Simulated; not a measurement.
# Bi2Co2S6, PBE: a self-consistent calculation at fixed positions

Program: an electronic-structure code (development build), plane waves with its own PAW datasets. The cell is a known structure type with other elements put in, at an estimated volume. It was generated, and needn't be a real material.

## Input

Lengths are in Å, energies in eV and positions fractional. Keys for the starting density, mixing and convergence are left out.

```yaml
crystal:
  lattice:
    - [6.48445239, 0.0, 0.0]
    - [-3.2422257, 5.61571564, 0.0]
    - [-3.2422257, 1.87190521, 5.38177016]
  atoms:
    - { symbol: Bi, position: [0.0, 0.0, 0.0] }
    - { symbol: Bi, position: [0.5, 0.5, 0.5] }
    - { symbol: Co, position: [0.22153, 0.77847, 0.66459] }
    - { symbol: Co, position: [0.72153, 0.27847, 0.16459] }
    - { symbol: S, position: [0.40139, 0.06401, 0.85957] }
    - { symbol: S, position: [0.93599, 0.47781, 0.85957] }
    - { symbol: S, position: [0.52219, 0.59861, 0.85957] }
    - { symbol: S, position: [0.43599, 0.09861, 0.35957] }
    - { symbol: S, position: [0.02219, 0.56401, 0.35957] }
    - { symbol: S, position: [0.90139, 0.97781, 0.35957] }
kpoints:
  mp_grid: { grid: [4, 4, 4], shift: [0.0, 0.0, 0.0] }
magnetization:
  spin_polarized: false
scf:
  occupations: { method: fermi_dirac }
hamiltonian:
  pseudopotentials: { kind: paw }
  xc: pbe
basis:
  ecutwfc: 420
```

## Result

- Free energy: -40459.5302 eV per cell, -4045.9530 eV per atom (its zero depends on the PAW datasets)
- Energy extrapolated to zero smearing: -40459.4371 eV per cell
- Valence electrons: 100
- k-points at the start of the run: 13
- Spin: not polarised

Electrons near each atom are the smooth valence density's integral over a sphere (radii in Å: Bi 1.40, Co 1.39, S 1.32). The spheres may overlap, only waves up to 11 Å⁻¹ are summed, and the values aren't ionic charges.

| Atom | Electrons |
|---|---|
| Bi 1 | 12.71 |
| Bi 2 | 12.71 |
| Co 3 | 16.83 |
| Co 4 | 16.83 |
| S 5 | 5.33 |
| S 6 | 5.33 |
| S 7 | 5.33 |
| S 8 | 5.33 |
| S 9 | 5.33 |
| S 10 | 5.33 |

Long-wave Fourier components of the smooth valence density, as its integral over the cell times exp(-iG·r), in electrons:

| h k l | d, Å | Re | Im |
|---|---|---|---|
| 0 1 1 | 4.610 | -10.7 | -15.8 |
| 1 0 -1 | 4.610 | -10.7 | 15.8 |
| 1 -1 0 | 4.610 | -10.7 | -15.8 |
| 0 1 -1 | 3.277 | 33.7 | -12.8 |
| 1 -1 -2 | 3.277 | 33.7 | -12.8 |
| 1 0 1 | 3.277 | 33.7 | 12.8 |
| 1 -2 -1 | 3.242 | 36.4 | 0.00 |
| 1 1 0 | 3.242 | 36.4 | 0.00 |
| 2 -1 -1 | 3.242 | 36.4 | 0.00 |
| 1 -2 -2 | 2.777 | -5.03 | -4.11 |
| 1 1 1 | 2.777 | 5.03 | -4.11 |
| 1 1 -1 | 2.777 | -5.03 | -4.11 |
| 1 -2 0 | 2.777 | 5.03 | -4.11 |
| 2 -1 -2 | 2.777 | 5.03 | 4.11 |

This state isn't known to be the ground state.
